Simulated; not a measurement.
# Os4Ge2, RPBE: a self-consistent calculation at fixed positions

Program: an electronic-structure code (development build), plane waves with its own PAW datasets. The cell is a known structure type with other elements put in, at an estimated volume. It was generated, and needn't be a real material.

## Input

Lengths are in Å, energies in eV and positions fractional. Keys for the starting density, mixing and convergence are left out.

```yaml
crystal:
  lattice:
    - [2.07923572, 3.60134026, 0.0]
    - [-2.07923572, 3.60134026, 0.0]
    - [0.0, 0.0, 5.14098892]
  atoms:
    - { symbol: Os, position: [0.3333, 0.3334, 0.25] }
    - { symbol: Os, position: [0.6666, 0.6667, 0.75] }
    - { symbol: Os, position: [0.0, 0.0, 0.0] }
    - { symbol: Os, position: [0.0, 0.0, 0.5] }
    - { symbol: Ge, position: [0.3333, 0.3334, 0.75] }
    - { symbol: Ge, position: [0.6666, 0.6667, 0.25] }
kpoints:
  mp_grid: { grid: [5, 5, 4], shift: [0.0, 0.0, 0.0] }
magnetization:
  spin_polarized: false
scf:
  occupations: { method: fermi_dirac }
  lower_state_search: "off"
hamiltonian:
  pseudopotentials: { kind: paw }
  xc: rpbe
basis:
  ecutwfc: 420
```

## Result

- Free energy: -54187.0726 eV per cell, -9031.1788 eV per atom (its zero depends on the PAW datasets)
- Energy extrapolated to zero smearing: -54186.9592 eV per cell
- Valence electrons: 92
- k-points at the start of the run: 27
- Spin: not polarised

Electrons near each atom are the smooth valence density's integral over a sphere (radii in Å: Os 1.40, Ge 1.40). The spheres may overlap, only waves up to 11 Å⁻¹ are summed, and the values aren't ionic charges.

| Atom | Electrons |
|---|---|
| Os 1 | 15.55 |
| Os 2 | 15.55 |
| Os 3 | 15.30 |
| Os 4 | 15.30 |
| Ge 5 | 13.94 |
| Ge 6 | 13.94 |

Long-wave Fourier components of the smooth valence density, as its integral over the cell times exp(-iG·r), in electrons:

| h k l | d, Å | Re | Im |
|---|---|---|---|
| 0 1 0 | 3.601 | 0.06 | 0.01 |
| 1 0 0 | 3.601 | 0.06 | -0.01 |
| 1 1 0 | 3.601 | 0.07 | 0.00 |
| 0 1 1 | 2.950 | 1.01 | 0.00 |
| 0 1 -1 | 2.950 | -1.01 | 0.00 |
| 1 0 1 | 2.950 | 1.01 | 0.00 |
| 1 0 -1 | 2.950 | -1.01 | 0.00 |
| 1 1 1 | 2.950 | -1.01 | 0.00 |
| 1 1 -1 | 2.950 | 1.01 | 0.00 |
| 0 0 2 | 2.571 | -17.7 | 0.00 |
| 0 1 2 | 2.092 | 24.2 | 0.00 |
| 0 1 -2 | 2.092 | 24.2 | 0.00 |
| 1 0 2 | 2.092 | 24.2 | 0.00 |
| 1 0 -2 | 2.092 | 24.2 | 0.00 |

This state isn't known to be the ground state.
